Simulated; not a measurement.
# YbKS2, a composed functional: a self-consistent calculation at fixed positions

Program: an electronic-structure code (development build), plane waves with its own PAW datasets. The cell is a known structure type with other elements put in, at an estimated volume. It was generated, and needn't be a real material.

## Input

Lengths are in Å, energies in eV and positions fractional. Keys for the starting density, mixing and convergence are left out.

```yaml
crystal:
  lattice:
    - [3.889334, 0.0, 0.0]
    - [-1.944667, 3.368268, 0.0]
    - [-1.944667, 1.122756, 7.180179]
  atoms:
    - { symbol: Yb, position: [0.5, 0.5, 0.5] }
    - { symbol: K, position: [0.0, 0.0, 0.0] }
    - { symbol: S, position: [0.23369, 0.76631, 0.70107] }
    - { symbol: S, position: [0.76631, 0.23369, 0.29893] }
kpoints:
  mp_grid: { grid: [5, 5, 3], shift: [0.0, 0.0, 0.5] }
magnetization:
  spin_polarized: false
scf:
  occupations: { method: fermi_dirac }
  lower_state_search: "off"
hamiltonian:
  pseudopotentials: { kind: paw }
  xc: { exchange: b88, correlation: pbe }
basis:
  ecutwfc: 420
```

## Result

- Free energy: -17188.5321 eV per cell, -4297.1330 eV per atom (its zero depends on the PAW datasets)
- Energy extrapolated to zero smearing: -17188.4355 eV per cell
- Valence electrons: 45
- k-points at the start of the run: 24
- Spin: not polarised

Electrons near each atom are the smooth valence density's integral over a sphere (radii in Å: Yb 1.40, K 1.40, S 1.32). The spheres may overlap, only waves up to 11 Å⁻¹ are summed, and the values aren't ionic charges.

| Atom | Electrons |
|---|---|
| Yb 1 | 22.10 |
| K 2 | 7.89 |
| S 3 | 5.42 |
| S 4 | 5.42 |

Long-wave Fourier components of the smooth valence density, as its integral over the cell times exp(-iG·r), in electrons:

| h k l | d, Å | Re | Im |
|---|---|---|---|
| 0 0 1 | 7.180 | -17.4 | 0.00 |
| 0 0 2 | 3.590 | 18.1 | 0.00 |
| 1 0 0 | 3.328 | -11.1 | 0.00 |
| 1 -1 -1 | 3.328 | -11.1 | 0.00 |
| 0 1 0 | 3.328 | -11.1 | 0.00 |
| 0 1 1 | 3.215 | 16.5 | 0.00 |
| 1 0 -1 | 3.215 | 16.5 | 0.00 |
| 1 -1 0 | 3.215 | 16.5 | 0.00 |
| 1 0 1 | 2.856 | 25.2 | 0.00 |
| 1 -1 -2 | 2.856 | 25.2 | 0.00 |
| 0 1 -1 | 2.856 | 25.2 | 0.00 |
| 0 1 2 | 2.654 | -8.60 | 0.00 |
| 1 0 -2 | 2.654 | -8.60 | 0.00 |
| 1 -1 1 | 2.654 | -8.60 | 0.00 |

This state isn't known to be the ground state.
